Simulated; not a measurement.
# C2Cd2Ca, r2SCAN with spin-orbit coupling: a self-consistent calculation at fixed positions

Program: an electronic-structure code (development build), plane waves with its own PAW datasets. The cell is a known structure type with other elements put in, at an estimated volume. It was generated, and needn't be a real material.

## Input

Lengths are in Å, energies in eV and positions fractional. Keys for the starting density, mixing and convergence are left out.

```yaml
crystal:
  lattice:
    - [4.051005, 0.0, 0.0]
    - [-2.025503, 3.508276, 0.0]
    - [0.0, 0.0, 6.627744]
  atoms:
    - { symbol: C, position: [0.3333, 0.6667, 0.2382] }
    - { symbol: C, position: [0.6667, 0.3333, 0.7618] }
    - { symbol: Cd, position: [0.3333, 0.6667, 0.6331] }
    - { symbol: Cd, position: [0.6667, 0.3333, 0.3669] }
    - { symbol: Ca, position: [0.0, 0.0, 0.0] }
kpoints:
  mp_grid: { grid: [5, 5, 3], shift: [0.0, 0.0, 0.0] }
magnetization:
  noncollinear: true
  spin_orbit: true
scf:
  occupations: { method: fermi_dirac }
hamiltonian:
  pseudopotentials: { kind: paw_fr }
  xc: r2scan
basis:
  ecutwfc: 500
```

## Result

- Free energy: -18839.8785 eV per cell, -3767.9757 eV per atom (its zero depends on the PAW datasets)
- Energy extrapolated to zero smearing: -18839.8149 eV per cell
- Valence electrons: 58
- k-points at the start of the run: 24
- Spin: spinor wavefunctions, with every site's spin moment under 0.01 μB

Electrons near each atom are the smooth valence density's integral over a sphere (radii in Å: C 1.06, Cd 1.40, Ca 1.40). The spheres may overlap, only waves up to 11 Å⁻¹ are summed, and the values aren't ionic charges.

| Atom | Electrons |
|---|---|
| C 1 | 3.33 |
| C 2 | 3.33 |
| Cd 3 | 18.76 |
| Cd 4 | 18.76 |
| Ca 5 | 8.38 |

Long-wave Fourier components of the smooth valence density, as its integral over the cell times exp(-iG·r), in electrons:

| h k l | d, Å | Re | Im |
|---|---|---|---|
| 0 0 1 | 6.628 | -15.3 | 0.00 |
| 0 1 0 | 3.508 | -11.2 | 0.00 |
| 1 0 0 | 3.508 | -11.2 | 0.00 |
| 1 -1 0 | 3.508 | -11.2 | 0.00 |
| 0 0 2 | 3.314 | -2.02 | 0.00 |
| 0 1 1 | 3.101 | 1.27 | 0.00 |
| 0 1 -1 | 3.101 | 28.2 | 0.00 |
| 1 0 1 | 3.101 | 28.2 | 0.00 |
| 1 0 -1 | 3.101 | 1.27 | 0.00 |
| 1 -1 1 | 3.101 | 1.29 | 0.00 |
| 1 -1 -1 | 3.101 | 28.2 | 0.00 |
| 0 1 2 | 2.409 | 27.3 | 0.00 |
| 0 1 -2 | 2.409 | -12.6 | 0.00 |
| 1 0 2 | 2.409 | -12.6 | 0.00 |

A later search on this cell and these settings reached a state 10.0 meV per atom lower, so the state above isn't the ground state.
